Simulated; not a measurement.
# Bi2Ni2O10P2, r2SCAN: a self-consistent calculation at fixed positions

Program: an electronic-structure code (development build), plane waves with its own PAW datasets. The cell is disordered. It was generated, and needn't be a real material.

## Input

Lengths are in Å, energies in eV and positions fractional. Keys for the starting density, mixing and convergence are left out.

```yaml
crystal:
  lattice:
    - [5.945175, 1.251392, -0.405777]
    - [0.069737, 6.477183, 0.825724]
    - [-0.657322, 0.510121, 5.336808]
  atoms:
    - { symbol: Bi, position: [0.544312, 0.628683, 0.353227] }
    - { symbol: Bi, position: [0.038472, 0.124058, 0.037506] }
    - { symbol: Ni, position: [0.787833, 0.805268, 0.016341] }
    - { symbol: Ni, position: [0.475258, 0.223878, 0.619302] }
    - { symbol: O, position: [0.252591, 0.991114, 0.745845] }
    - { symbol: O, position: [0.91259, 0.31668, 0.466047] }
    - { symbol: P, position: [0.854124, 0.989558, 0.463693] }
    - { symbol: P, position: [0.445065, 0.650156, 0.830323] }
    - { symbol: O, position: [0.146267, 0.385502, 0.279063] }
    - { symbol: O, position: [0.283913, 0.918959, 0.447341] }
    - { symbol: O, position: [0.454601, 0.039829, 0.03476] }
    - { symbol: O, position: [0.996568, 0.667353, 0.746236] }
    - { symbol: O, position: [0.24676, 0.404889, 0.899413] }
    - { symbol: O, position: [0.744567, 0.410387, 0.764302] }
    - { symbol: O, position: [0.174765, 0.695627, 0.060624] }
    - { symbol: O, position: [0.141731, 0.67646, 0.440655] }
kpoints:
  mp_grid: { grid: [3, 3, 4], shift: [0.5, 0.5, 0.0] }
magnetization:
  spin_polarized: false
scf:
  occupations: { method: gaussian, width: 0.138 }
  lower_state_search: "off"
hamiltonian:
  pseudopotentials: { kind: paw }
  xc: r2scan
basis:
  ecutwfc: 500
```

## Result

- Free energy: -43677.8641 eV per cell, -2729.8665 eV per atom (its zero depends on the PAW datasets)
- Energy extrapolated to zero smearing: -43677.8012 eV per cell
- Valence electrons: 136
- k-points at the start of the run: 19
- Spin: not polarised

Electrons near each atom are the smooth valence density's integral over a sphere (radii in Å: Bi 1.40, Ni 1.38, O 0.95, P 1.39). The spheres may overlap, only waves up to 11 Å⁻¹ are summed, and the values aren't ionic charges.

| Atom | Electrons |
|---|---|
| Bi 1 | 12.68 |
| Bi 2 | 12.57 |
| Ni 3 | 17.20 |
| Ni 4 | 16.97 |
| O 5 | 5.43 |
| O 6 | 5.35 |
| P 7 | 4.00 |
| P 8 | 4.18 |
| O 9 | 5.30 |
| O 10 | 5.48 |
| O 11 | 5.41 |
| O 12 | 5.33 |
| O 13 | 5.37 |
| O 14 | 5.52 |
| O 15 | 5.45 |
| O 16 | 5.32 |

Long-wave Fourier components of the smooth valence density, as the integral over the cell of the density times exp(-iG·r), in electrons:

| h k l | d, Å | Re | Im |
|---|---|---|---|
| 0 1 0 | 6.170 | 3.03 | 4.50 |
| 1 0 0 | 5.813 | -0.57 | -7.41 |
| 0 0 1 | 5.143 | 5.37 | 5.56 |
| 1 1 0 | 4.888 | -7.94 | 3.60 |
| 0 1 1 | 4.581 | 25.6 | 15.9 |
| 1 0 -1 | 4.356 | 17.7 | 14.7 |
| 1 -1 0 | 3.783 | 10.1 | -8.79 |
| 1 -1 -1 | 3.614 | -6.19 | 21.5 |
| 1 1 1 | 3.582 | -25.2 | 0.28 |
| 0 1 -1 | 3.525 | -2.30 | 12.0 |
| 1 1 -1 | 3.506 | -1.87 | 6.57 |
| 1 0 1 | 3.490 | 16.6 | 0.62 |
| 0 2 0 | 3.085 | -19.1 | -5.09 |
| 1 2 0 | 3.062 | -8.84 | -3.71 |

This state isn't known to be the ground state. Spin polarisation was switched off, and a magnetic state may lie much lower.
